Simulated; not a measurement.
# Ru2C2O6, r2SCAN: a self-consistent calculation at fixed positions

Program: an electronic-structure code (development build), plane waves with its own PAW datasets. The cell is a slab in vacuum. It was generated, and needn't be a real material.

## Input

Lengths are in Å, energies in eV and positions fractional. Keys for the starting density, mixing and convergence are left out.

```yaml
crystal:
  lattice:
    - [4.641317, 0.0, 0.0]
    - [-2.140254, -5.242861, 0.0]
    - [0.0, 0.0, 13.809815]
  atoms:
    - { symbol: Ru, position: [0.649937, 0.181233, 0.247054] }
    - { symbol: Ru, position: [0.405528, 0.607943, 0.095123] }
    - { symbol: C, position: [0.046043, 0.878504, 0.162688] }
    - { symbol: C, position: [0.703519, 0.282054, 0.038022] }
    - { symbol: O, position: [0.291858, 0.869903, 0.177871] }
    - { symbol: O, position: [0.916532, 0.943979, 0.250708] }
    - { symbol: O, position: [0.863521, 0.824777, 0.093141] }
    - { symbol: O, position: [0.434596, 0.269473, 0.023401] }
    - { symbol: O, position: [0.462078, 0.439961, 0.246837] }
    - { symbol: O, position: [0.870161, 0.336069, 0.110866] }
kpoints:
  mp_grid: { grid: [4, 4, 1], shift: [0.5, 0.5, 0.0] }
magnetization:
  spin_polarized: false
scf:
  occupations: { method: fermi_dirac }
  lower_state_search: "off"
hamiltonian:
  pseudopotentials: { kind: paw }
  xc: r2scan
basis:
  ecutwfc: 500
```

## Result

- Free energy: -15682.2472 eV per cell, -1568.2247 eV per atom (its zero depends on the PAW datasets)
- Energy extrapolated to zero smearing: -15682.1371 eV per cell
- Valence electrons: 76
- k-points at the start of the run: 8
- Spin: not polarised

Electrons near each atom are the smooth valence density's integral over a sphere (radii in Å: Ru 1.40, C 1.06, O 0.95). The spheres may overlap, only waves up to 11 Å⁻¹ are summed, and the values aren't ionic charges.

| Atom | Electrons |
|---|---|
| Ru 1 | 14.87 |
| Ru 2 | 14.86 |
| C 3 | 6.07 |
| C 4 | 5.39 |
| O 5 | 6.16 |
| O 6 | 5.72 |
| O 7 | 6.04 |
| O 8 | 5.93 |
| O 9 | 5.45 |
| O 10 | 5.98 |

Long-wave Fourier components of the smooth valence density, as its integral over the cell times exp(-iG·r), in electrons:

| h k l | d, Å | Re | Im |
|---|---|---|---|
| 0 0 1 | 13.810 | 36.9 | -53.6 |
| 0 0 2 | 6.905 | -13.8 | -35.4 |
| 0 1 0 | 5.243 | -0.36 | -5.97 |
| 0 1 1 | 4.902 | -10.5 | -2.85 |
| 0 1 -1 | 4.902 | -3.21 | 5.61 |
| 0 0 3 | 4.603 | -8.29 | -2.05 |
| 1 0 0 | 4.297 | -15.0 | 6.92 |
| 1 -1 0 | 4.189 | -0.62 | -1.32 |
| 0 1 2 | 4.176 | -3.86 | 9.34 |
| 0 1 -2 | 4.176 | -20.4 | -0.93 |
| 1 0 1 | 4.103 | -0.56 | 7.63 |
| 1 0 -1 | 4.103 | -14.4 | -10.1 |
| 1 -1 1 | 4.009 | 1.25 | 3.91 |
| 1 -1 -1 | 4.009 | 2.74 | -1.48 |

This state isn't known to be the ground state.
